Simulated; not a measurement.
# K2F2Hg, PBE: a self-consistent calculation at fixed positions

Program: an electronic-structure code (development build), plane waves with its own PAW datasets. The cell is a known structure type with other elements put in, at an estimated volume. It was generated, and needn't be a real material.

## Input

Lengths are in Å, energies in eV and positions fractional. Keys for the starting density, mixing and convergence are left out.

```yaml
crystal:
  lattice:
    - [0.0, 3.8948, 0.0]
    - [3.8948, 0.0, 0.0]
    - [1.9474, 1.9474, -7.58461]
  atoms:
    - { symbol: K, position: [0.325, 0.325, 0.35] }
    - { symbol: K, position: [0.675, 0.675, 0.65] }
    - { symbol: F, position: [0.147, 0.147, 0.706] }
    - { symbol: F, position: [0.853, 0.853, 0.294] }
    - { symbol: Hg, position: [0.0, 0.0, 0.0] }
kpoints:
  mp_grid: { grid: [5, 5, 3], shift: [0.0, 0.0, 0.0] }
magnetization:
  spin_polarized: false
scf:
  occupations: { method: fermi_dirac }
  lower_state_search: "off"
hamiltonian:
  pseudopotentials: { kind: paw }
  xc: pbe
basis:
  ecutwfc: 420
```

## Result

- Free energy: -18508.7236 eV per cell, -3701.7447 eV per atom (its zero depends on the PAW datasets)
- Energy extrapolated to zero smearing: -18508.7229 eV per cell
- Valence electrons: 52
- k-points at the start of the run: 24
- Spin: not polarised

Electrons near each atom are the smooth valence density's integral over a sphere (radii in Å: K 1.40, F 0.96, Hg 1.40). The spheres may overlap, only waves up to 11 Å⁻¹ are summed, and the values aren't ionic charges.

| Atom | Electrons |
|---|---|
| K 1 | 7.84 |
| K 2 | 7.84 |
| F 3 | 6.69 |
| F 4 | 6.69 |
| Hg 5 | 18.60 |

Long-wave Fourier components of the smooth valence density, as its integral over the cell times exp(-iG·r), in electrons:

| h k l | d, Å | Re | Im |
|---|---|---|---|
| 0 0 1 | 7.585 | 5.49 | 0.00 |
| 0 0 2 | 3.792 | 0.63 | 0.00 |
| 0 1 0 | 3.772 | 16.6 | 0.00 |
| 1 0 0 | 3.772 | 16.6 | 0.00 |
| 0 1 1 | 3.772 | 16.6 | 0.00 |
| 1 0 1 | 3.772 | 16.6 | 0.00 |
| 0 1 -1 | 3.086 | 12.5 | 0.00 |
| 1 0 -1 | 3.086 | 12.5 | 0.00 |
| 0 1 2 | 3.086 | 12.5 | 0.00 |
| 1 0 2 | 3.086 | 12.5 | 0.00 |
| 1 1 1 | 2.754 | 31.5 | 0.00 |
| 1 -1 0 | 2.754 | 31.5 | 0.00 |
| 1 1 0 | 2.589 | 2.93 | 0.00 |
| 1 1 2 | 2.589 | 2.93 | 0.00 |

This state isn't known to be the ground state.
